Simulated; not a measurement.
# K2PdCl4, PBE with spin-orbit coupling: a self-consistent calculation at fixed positions

Program: an electronic-structure code (development build), plane waves with its own PAW datasets. The cell matches entry 1010082 of the Crystallography Open Database, at 0.993 times its volume per atom.

## Input

Lengths are in Å, energies in eV and positions fractional. Keys for the starting density, mixing and convergence are left out.

```yaml
crystal:
  lattice:
    - [7.022441, 0.0, 0.0]
    - [0.0, 7.022441, 0.0]
    - [0.0, 0.0, 4.089774]
  atoms:
    - { symbol: K, position: [0.0, 0.5, 0.5] }
    - { symbol: K, position: [0.5, 0.0, 0.5] }
    - { symbol: Pd, position: [0.0, 0.0, 0.0], spin: 1, spin_axis: [0.0, 0.0, 1.0] }
    - { symbol: Cl, position: [0.23, 0.23, 0.0] }
    - { symbol: Cl, position: [0.77, 0.23, 0.0] }
    - { symbol: Cl, position: [0.77, 0.77, 0.0] }
    - { symbol: Cl, position: [0.23, 0.77, 0.0] }
kpoints:
  mp_grid: { grid: [3, 3, 5], shift: [0.5, 0.5, 0.0] }
magnetization:
  noncollinear: true
  spin_orbit: true
scf:
  occupations: { method: gaussian, width: 0.014 }
hamiltonian:
  pseudopotentials: { kind: paw_fr }
  xc: pbe
basis:
  ecutwfc: 420
```

## Result

- Free energy: -14378.2575 eV per cell, -2054.0368 eV per atom (its zero depends on the PAW datasets)
- Energy extrapolated to zero smearing: -14378.2575 eV per cell
- Valence electrons: 64
- k-points at the start of the run: 9
- Spin: spinor wavefunctions, with every site's spin moment under 0.01 μB

Electrons near each atom are the smooth valence density's integral over a sphere (radii in Å: K 1.40, Pd 1.40, Cl 1.28). The spheres may overlap, only waves up to 11 Å⁻¹ are summed, and the values aren't ionic charges.

| Atom | Electrons |
|---|---|
| K 1 | 7.82 |
| K 2 | 7.82 |
| Pd 3 | 17.49 |
| Cl 4 | 6.27 |
| Cl 5 | 6.27 |
| Cl 6 | 6.27 |
| Cl 7 | 6.27 |

Long-wave Fourier components of the smooth valence density, as its integral over the cell times exp(-iG·r), in electrons:

| h k l | d, Å | Re | Im |
|---|---|---|---|
| 0 1 0 | 7.022 | 19.6 | 0.00 |
| 1 0 0 | 7.022 | 19.6 | 0.00 |
| 1 1 0 | 4.966 | 1.52 | 0.00 |
| 1 -1 0 | 4.966 | 1.52 | 0.00 |
| 0 0 1 | 4.090 | 20.8 | 0.00 |
| 0 1 1 | 3.534 | 15.0 | 0.00 |
| 0 1 -1 | 3.534 | 15.0 | 0.00 |
| 1 0 1 | 3.534 | 15.0 | 0.00 |
| 1 0 -1 | 3.534 | 15.0 | 0.00 |
| 0 2 0 | 3.511 | 7.80 | 0.00 |
| 2 0 0 | 3.511 | 7.80 | 0.00 |
| 1 1 1 | 3.157 | 22.7 | 0.00 |
| 1 1 -1 | 3.157 | 22.7 | 0.00 |
| 1 -1 1 | 3.157 | 22.7 | 0.00 |

This state isn't known to be the ground state.
